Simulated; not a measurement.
# F6MoFe, a composed functional: a self-consistent calculation at fixed positions

Program: an electronic-structure code (development build), plane waves with its own PAW datasets. The cell is a known structure type with other elements put in, at an estimated volume. It was generated, and needn't be a real material.

## Input

Lengths are in Å, energies in eV and positions fractional. Keys for the starting density, mixing and convergence are left out.

```yaml
crystal:
  lattice:
    - [0.0, 3.920648, 3.920648]
    - [3.920648, 0.0, 3.920648]
    - [3.920648, 3.920648, 0.0]
  atoms:
    - { symbol: F, position: [0.788, 0.212, 0.212] }
    - { symbol: F, position: [0.212, 0.788, 0.212] }
    - { symbol: F, position: [0.212, 0.788, 0.788] }
    - { symbol: F, position: [0.788, 0.212, 0.788] }
    - { symbol: F, position: [0.212, 0.212, 0.788] }
    - { symbol: F, position: [0.788, 0.788, 0.212] }
    - { symbol: Mo, position: [0.0, 0.0, 0.0] }
    - { symbol: Fe, position: [0.5, 0.5, 0.5] }
kpoints:
  mp_grid: { grid: [4, 4, 4], shift: [0.0, 0.0, 0.0] }
magnetization:
  spin_polarized: false
scf:
  occupations: { method: fermi_dirac }
  lower_state_search: "off"
hamiltonian:
  pseudopotentials: { kind: paw }
  xc: { exchange: b88, correlation: pbe }
basis:
  ecutwfc: 420
```

## Result

- Free energy: -14308.1415 eV per cell, -1788.5177 eV per atom (its zero depends on the PAW datasets)
- Energy extrapolated to zero smearing: -14307.9536 eV per cell
- Valence electrons: 72
- k-points at the start of the run: 8
- Spin: not polarised

Electrons near each atom are the smooth valence density's integral over a sphere (radii in Å: F 0.96, Mo 1.40, Fe 1.40). The spheres may overlap, only waves up to 11 Å⁻¹ are summed, and the values aren't ionic charges.

| Atom | Electrons |
|---|---|
| F 1 | 6.96 |
| F 2 | 6.96 |
| F 3 | 6.96 |
| F 4 | 6.96 |
| F 5 | 6.96 |
| F 6 | 6.96 |
| Mo 7 | 18.17 |
| Fe 8 | 15.11 |

Long-wave Fourier components of the smooth valence density, as its integral over the cell times exp(-iG·r), in electrons:

| h k l | d, Å | Re | Im |
|---|---|---|---|
| 0 0 1 | 4.527 | 5.58 | 0.00 |
| 0 1 0 | 4.527 | 5.58 | 0.00 |
| 1 0 0 | 4.527 | 5.58 | 0.00 |
| 1 1 1 | 4.527 | 5.58 | 0.00 |
| 0 1 1 | 3.921 | 35.8 | 0.00 |
| 1 0 1 | 3.921 | 35.8 | 0.00 |
| 1 1 0 | 3.921 | 35.8 | 0.00 |
| 0 1 -1 | 2.772 | 9.91 | 0.00 |
| 1 0 -1 | 2.772 | 9.91 | 0.00 |
| 1 1 2 | 2.772 | 9.91 | 0.00 |
| 1 2 1 | 2.772 | 9.91 | 0.00 |
| 1 -1 0 | 2.772 | 9.91 | 0.00 |
| 2 1 1 | 2.772 | 9.91 | 0.00 |
| 0 1 2 | 2.364 | -5.81 | 0.00 |

This state isn't known to be the ground state.
